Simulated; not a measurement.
# Se2Bi4O4, a composed functional: a self-consistent calculation at fixed positions

Program: an electronic-structure code (development build), plane waves with its own PAW datasets. The cell is strained, with displaced atoms. It was generated, and needn't be a real material.

## Input

Lengths are in Å, energies in eV and positions fractional. Keys for the starting density, mixing and convergence are left out.

```yaml
crystal:
  lattice:
    - [-1.876079, 1.923601, 5.937898]
    - [3.737761, -0.013901, -0.000158]
    - [-0.027802, 7.673765, -0.002283]
  atoms:
    - { symbol: Se, position: [0.015463, 0.062925, 0.993166] }
    - { symbol: Se, position: [0.00538, 0.000785, 0.507178] }
    - { symbol: Bi, position: [0.703787, 0.342643, 0.300133] }
    - { symbol: Bi, position: [0.708533, 0.36527, 0.826251] }
    - { symbol: Bi, position: [0.267043, 0.614684, 0.172301] }
    - { symbol: Bi, position: [0.311735, 0.668946, 0.658448] }
    - { symbol: O, position: [0.022956, 0.02976, 0.246524] }
    - { symbol: O, position: [0.003062, 0.024702, 0.754605] }
    - { symbol: O, position: [0.026919, 0.503674, 0.982498] }
    - { symbol: O, position: [0.00837, 0.565022, 0.510333] }
kpoints:
  mp_grid: { grid: [3, 5, 3], shift: [0.5, 0.0, 0.0] }
magnetization:
  spin_polarized: false
scf:
  occupations: { method: fermi_dirac }
  lower_state_search: "off"
hamiltonian:
  pseudopotentials: { kind: paw }
  xc: { exchange: r2scan, correlation: pbe }
basis:
  ecutwfc: 500
```

## Result

- Free energy: -62851.7394 eV per cell, -6285.1739 eV per atom (its zero depends on the PAW datasets)
- Energy extrapolated to zero smearing: -62851.6906 eV per cell
- Valence electrons: 116
- k-points at the start of the run: 23
- Spin: not polarised

Electrons near each atom are the smooth valence density's integral over a sphere (radii in Å: Se 1.40, Bi 1.40, O 0.95). The spheres may overlap, only waves up to 11 Å⁻¹ are summed, and the values aren't ionic charges.

| Atom | Electrons |
|---|---|
| Se 1 | 16.62 |
| Se 2 | 16.46 |
| Bi 3 | 12.68 |
| Bi 4 | 12.67 |
| Bi 5 | 12.72 |
| Bi 6 | 12.66 |
| O 7 | 5.82 |
| O 8 | 5.86 |
| O 9 | 6.01 |
| O 10 | 5.98 |

Long-wave Fourier components of the smooth valence density, as the integral over the cell of the density times exp(-iG·r), in electrons:

| h k l | d, Å | Re | Im |
|---|---|---|---|
| 0 0 1 | 7.303 | 1.24 | 0.88 |
| 1 0 0 | 5.938 | 37.4 | -3.84 |
| 1 0 1 | 5.509 | 0.61 | 0.78 |
| 1 0 -1 | 4.040 | 2.25 | 0.32 |
| 0 0 2 | 3.652 | 1.86 | -2.66 |
| 1 0 2 | 3.650 | 1.23 | -4.62 |
| 1 -1 0 | 3.565 | 1.60 | 3.00 |
| 0 1 0 | 3.565 | 0.66 | -4.76 |
| 1 -1 1 | 3.337 | -0.21 | 5.33 |
| 0 1 1 | 3.318 | -5.40 | -6.29 |
| 2 0 1 | 3.103 | -6.58 | -0.98 |
| 0 1 -1 | 3.101 | -0.39 | -9.49 |
| 1 -1 -1 | 3.086 | -0.41 | 3.11 |
| 2 0 0 | 2.969 | 11.7 | -7.13 |

This state isn't known to be the ground state.
